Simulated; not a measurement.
# Au4S8Na4, a composed functional: a self-consistent calculation at fixed positions

Program: an electronic-structure code (development build), plane waves with its own PAW datasets. The cell is a known structure type with other elements put in, at an estimated volume. It was generated, and needn't be a real material.

## Input

Lengths are in Å, energies in eV and positions fractional. Keys for the starting density, mixing and convergence are left out.

```yaml
crystal:
  lattice:
    - [6.835821, 0.0, 0.0]
    - [0.0, 8.188122, 0.0]
    - [-1.727152, 0.0, 6.343839]
  atoms:
    - { symbol: Au, position: [0.2176, 0.6311, 0.0087] }
    - { symbol: Au, position: [0.7824, 0.1311, 0.4913] }
    - { symbol: Au, position: [0.7824, 0.3689, 0.9913] }
    - { symbol: Au, position: [0.2176, 0.8689, 0.5087] }
    - { symbol: S, position: [0.4157, 0.8314, 0.2506] }
    - { symbol: S, position: [0.5843, 0.3314, 0.2494] }
    - { symbol: S, position: [0.5843, 0.1686, 0.7494] }
    - { symbol: S, position: [0.4157, 0.6686, 0.7506] }
    - { symbol: Na, position: [0.275, 0.366, 0.488] }
    - { symbol: Na, position: [0.725, 0.866, 0.012] }
    - { symbol: Na, position: [0.725, 0.634, 0.512] }
    - { symbol: Na, position: [0.275, 0.134, 0.988] }
    - { symbol: S, position: [0.9795, 0.5764, 0.2122] }
    - { symbol: S, position: [0.0205, 0.0764, 0.2878] }
    - { symbol: S, position: [0.0205, 0.4236, 0.7878] }
    - { symbol: S, position: [0.9795, 0.9236, 0.7122] }
kpoints:
  mp_grid: { grid: [3, 3, 3], shift: [0.5, 0.0, 0.5] }
magnetization:
  spin_polarized: false
scf:
  occupations: { method: fermi_dirac, width: 0.0866 }
  lower_state_search: "off"
hamiltonian:
  pseudopotentials: { kind: paw }
  xc: { exchange: { slater: 0.86, b88: 0.14 }, correlation: pbesol }
basis:
  ecutwfc: 420
```

## Result

- Free energy: -64141.9617 eV per cell, -4008.8726 eV per atom (its zero depends on the PAW datasets)
- Energy extrapolated to zero smearing: -64141.9605 eV per cell
- Valence electrons: 160
- k-points at the start of the run: 10
- Spin: not polarised

Electrons near each atom are the smooth valence density's integral over a sphere (radii in Å: Au 1.40, S 1.32, Na 1.40). The spheres may overlap, only waves up to 11 Å⁻¹ are summed, and the values aren't ionic charges.

| Atom | Electrons |
|---|---|
| Au 1 | 17.90 |
| Au 2 | 17.90 |
| Au 3 | 17.90 |
| Au 4 | 17.90 |
| S 5 | 5.21 |
| S 6 | 5.21 |
| S 7 | 5.21 |
| S 8 | 5.21 |
| Na 9 | 8.25 |
| Na 10 | 8.25 |
| Na 11 | 8.25 |
| Na 12 | 8.25 |
| S 13 | 5.23 |
| S 14 | 5.23 |
| S 15 | 5.23 |
| S 16 | 5.23 |

Long-wave Fourier components of the smooth valence density, as its integral over the cell times exp(-iG·r), in electrons:

| h k l | d, Å | Re | Im |
|---|---|---|---|
| 1 0 0 | 6.596 | 11.1 | 0.00 |
| 1 1 0 | 5.136 | 29.3 | 0.00 |
| 1 -1 0 | 5.136 | -29.3 | 0.00 |
| 0 1 1 | 5.015 | -25.5 | 0.00 |
| 0 1 -1 | 5.015 | -25.5 | 0.00 |
| 1 1 -1 | 4.463 | -12.5 | 0.00 |
| 1 -1 -1 | 4.463 | -12.5 | 0.00 |
| 0 2 0 | 4.094 | -6.92 | 0.00 |
| 1 1 1 | 3.644 | -14.5 | 0.00 |
| 1 -1 1 | 3.644 | -14.5 | 0.00 |
| 1 2 0 | 3.478 | 12.7 | 0.00 |
| 1 -2 0 | 3.478 | 12.7 | 0.00 |
| 0 2 1 | 3.440 | 0.04 | 0.00 |
| 0 2 -1 | 3.440 | -0.04 | 0.00 |

This state isn't known to be the ground state.
